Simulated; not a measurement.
# KNi2Ru2, PBE: a self-consistent calculation at fixed positions

Program: an electronic-structure code (development build), plane waves with its own PAW datasets. The cell is a known structure type with other elements put in, then strained and with its atoms displaced. It was generated, and needn't be a real material.

## Input

Lengths are in Å, energies in eV and positions fractional. Keys for the starting density, mixing and convergence are left out.

```yaml
crystal:
  lattice:
    - [-2.584902, 2.694766, -0.049496]
    - [2.46714, -0.236028, 6.292814]
    - [2.453321, 2.563833, -0.092574]
  atoms:
    - { symbol: K, position: [0.499005, 0.002658, 0.523798] }
    - { symbol: Ni, position: [0.240921, 0.502509, 0.243731] }
    - { symbol: Ni, position: [0.759919, 0.492637, 0.739349] }
    - { symbol: Ru, position: [0.138542, 0.281531, 0.85626] }
    - { symbol: Ru, position: [0.860521, 0.720073, 0.159696] }
kpoints:
  mp_grid: { grid: [5, 3, 5], shift: [0.5, 0.0, 0.5] }
magnetization:
  spin_polarized: false
scf:
  occupations: { method: fermi_dirac }
  lower_state_search: "off"
hamiltonian:
  pseudopotentials: { kind: paw }
  xc: pbe
basis:
  ecutwfc: 420
```

## Result

- Free energy: -24968.1561 eV per cell, -4993.6312 eV per atom (its zero depends on the PAW datasets)
- Energy extrapolated to zero smearing: -24967.9611 eV per cell
- Valence electrons: 77
- k-points at the start of the run: 38
- Spin: not polarised

Electrons near each atom are the smooth valence density's integral over a sphere (radii in Å: K 1.40, Ni 1.38, Ru 1.40). The spheres may overlap, only waves up to 11 Å⁻¹ are summed, and the values aren't ionic charges.

| Atom | Electrons |
|---|---|
| K 1 | 8.02 |
| Ni 2 | 18.37 |
| Ni 3 | 18.35 |
| Ru 4 | 15.33 |
| Ru 5 | 15.25 |

Long-wave Fourier components of the smooth valence density, as its integral over the cell times exp(-iG·r), in electrons:

| h k l | d, Å | Re | Im |
|---|---|---|---|
| 0 1 0 | 6.307 | -31.3 | -0.61 |
| 1 -1 0 | 3.601 | 5.50 | 0.02 |
| 1 0 0 | 3.553 | 10.1 | 0.00 |
| 0 0 1 | 3.455 | 6.49 | 0.19 |
| 0 1 1 | 3.366 | 10.4 | 0.19 |
| 0 2 0 | 3.153 | 14.3 | 0.86 |
| 1 -2 0 | 2.825 | -17.7 | -0.50 |
| 0 1 -1 | 2.778 | -21.4 | -1.33 |
| 1 1 0 | 2.756 | -20.9 | 0.07 |
| 0 2 1 | 2.644 | -20.6 | 1.49 |
| 1 0 1 | 2.624 | -4.01 | -2.71 |
| 1 -1 -1 | 2.516 | -4.28 | 3.40 |
| 1 -1 1 | 2.471 | 24.1 | 0.52 |
| 1 1 1 | 2.377 | 25.8 | 1.02 |

This state isn't known to be the ground state.
